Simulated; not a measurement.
# NdO3YAs, PBE: a self-consistent calculation at fixed positions

Program: an electronic-structure code (development build), plane waves with its own PAW datasets. The cell is a stack of two films. It was generated, and needn't be a real material.

## Input

Lengths are in Å, energies in eV and positions fractional. Keys for the starting density, mixing and convergence are left out.

```yaml
crystal:
  lattice:
    - [4.348989, -0.007969, -0.015644]
    - [1.804992, -3.464243, -0.013095]
    - [-0.029645, 0.015621, 8.195252]
  atoms:
    - { symbol: Nd, position: [0.758936, 0.765912, 0.108947] }
    - { symbol: O, position: [0.291821, 0.50459, 0.361839] }
    - { symbol: O, position: [0.95345, 0.672708, 0.411165] }
    - { symbol: O, position: [0.350779, 0.479715, 0.189918] }
    - { symbol: "Y", position: [0.598821, 0.804777, 0.664605] }
    - { symbol: As, position: [0.259257, 0.472956, 0.860701] }
kpoints:
  mp_grid: { grid: [5, 5, 3], shift: [0.5, 0.5, 0.0] }
magnetization:
  spin_polarized: false
scf:
  occupations: { method: fermi_dirac }
  lower_state_search: "off"
hamiltonian:
  pseudopotentials: { kind: paw }
  xc: pbe
basis:
  ecutwfc: 420
```

## Result

- Free energy: -17734.7555 eV per cell, -2955.7926 eV per atom (its zero depends on the PAW datasets)
- Energy extrapolated to zero smearing: -17734.4125 eV per cell
- Valence electrons: 58
- k-points at the start of the run: 38
- Spin: not polarised

Electrons near each atom are the smooth valence density's integral over a sphere (radii in Å: Nd 1.40, O 0.95, Y 1.40, As 1.40). The spheres may overlap, only waves up to 11 Å⁻¹ are summed, and the values aren't ionic charges.

| Atom | Electrons |
|---|---|
| Nd 1 | 11.54 |
| O 2 | 5.89 |
| O 3 | 5.78 |
| O 4 | 5.74 |
| Y 5 | 8.78 |
| As 6 | 14.18 |

Long-wave Fourier components of the smooth valence density, as its integral over the cell times exp(-iG·r), in electrons:

| h k l | d, Å | Re | Im |
|---|---|---|---|
| 0 0 1 | 8.195 | 7.30 | -1.34 |
| 0 0 2 | 4.098 | -5.97 | 3.11 |
| 1 0 0 | 3.853 | -5.04 | -6.47 |
| 1 1 0 | 3.507 | -13.8 | 20.9 |
| 1 0 -1 | 3.493 | -5.91 | 1.20 |
| 1 0 1 | 3.481 | 2.48 | -6.54 |
| 0 1 0 | 3.461 | -19.6 | 15.2 |
| 1 1 -1 | 3.234 | -5.26 | 6.96 |
| 1 1 1 | 3.215 | 2.78 | 3.41 |
| 0 1 -1 | 3.193 | -7.02 | -3.82 |
| 0 1 1 | 3.184 | -1.04 | -0.14 |
| 1 0 -2 | 2.813 | -12.2 | -1.58 |
| 1 0 2 | 2.800 | 24.0 | 12.0 |
| 0 0 3 | 2.732 | -6.21 | -5.05 |

This state isn't known to be the ground state.
